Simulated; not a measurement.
# Ba, LDA: a self-consistent calculation at fixed positions

Program: an electronic-structure code (development build), plane waves with its own PAW datasets. The system is an isolated atom, molecule or cluster in a periodic box.

## Input

Lengths are in Å, energies in eV and positions fractional. Keys for the starting density, mixing and convergence are left out.

```yaml
crystal:
  lattice:
    - [11.79438, 0.0, 0.0]
    - [0.0, 10.071034, 0.0]
    - [0.0, 0.0, 8.993342]
  atoms:
    - { symbol: Ba, position: [0.295713, 0.856895, 0.574972] }
kpoints:
  mp_grid: { grid: [1, 1, 1], shift: [0.0, 0.0, 0.0] }
magnetization:
  spin_polarized: false
scf:
  occupations: { method: fermi_dirac }
  lower_state_search: "off"
hamiltonian:
  pseudopotentials: { kind: paw }
  xc: lda
basis:
  ecutwfc: 420
```

## Result

- Free energy: -5777.4648 eV per cell, -5777.4648 eV per atom (its zero depends on the PAW datasets)
- Energy extrapolated to zero smearing: -5777.4579 eV per cell
- Valence electrons: 10
- k-points at the start of the run: 1
- Spin: not polarised

Electrons near each atom are the smooth valence density's integral over a sphere (radii in Å: Ba 1.40). The spheres may overlap, only waves up to 11 Å⁻¹ are summed, and the values aren't ionic charges.

| Atom | Electrons |
|---|---|
| Ba 1 | 7.19 |

Long-wave Fourier components of the smooth valence density, as its integral over the cell times exp(-iG·r), in electrons:

| h k l | d, Å | Re | Im |
|---|---|---|---|
| 1 0 0 | 11.794 | -2.56 | -8.65 |
| 0 1 0 | 10.071 | 5.40 | 6.79 |
| 0 0 1 | 8.993 | -7.44 | 3.79 |
| 1 1 0 | 7.659 | 4.56 | -6.49 |
| 1 -1 0 | 7.659 | -7.35 | -2.98 |
| 1 0 1 | 7.152 | 5.27 | 5.56 |
| 1 0 -1 | 7.152 | -1.40 | 7.53 |
| 0 1 1 | 6.708 | -6.75 | -3.08 |
| 0 1 -1 | 6.708 | -1.48 | -7.27 |
| 2 0 0 | 5.897 | -5.86 | 3.79 |
| 1 1 1 | 5.831 | -0.96 | 6.80 |
| 1 1 -1 | 5.831 | -6.07 | 3.22 |
| 1 -1 1 | 5.831 | 6.84 | -0.59 |
| 1 -1 -1 | 5.831 | 4.51 | 5.19 |

This state isn't known to be the ground state.
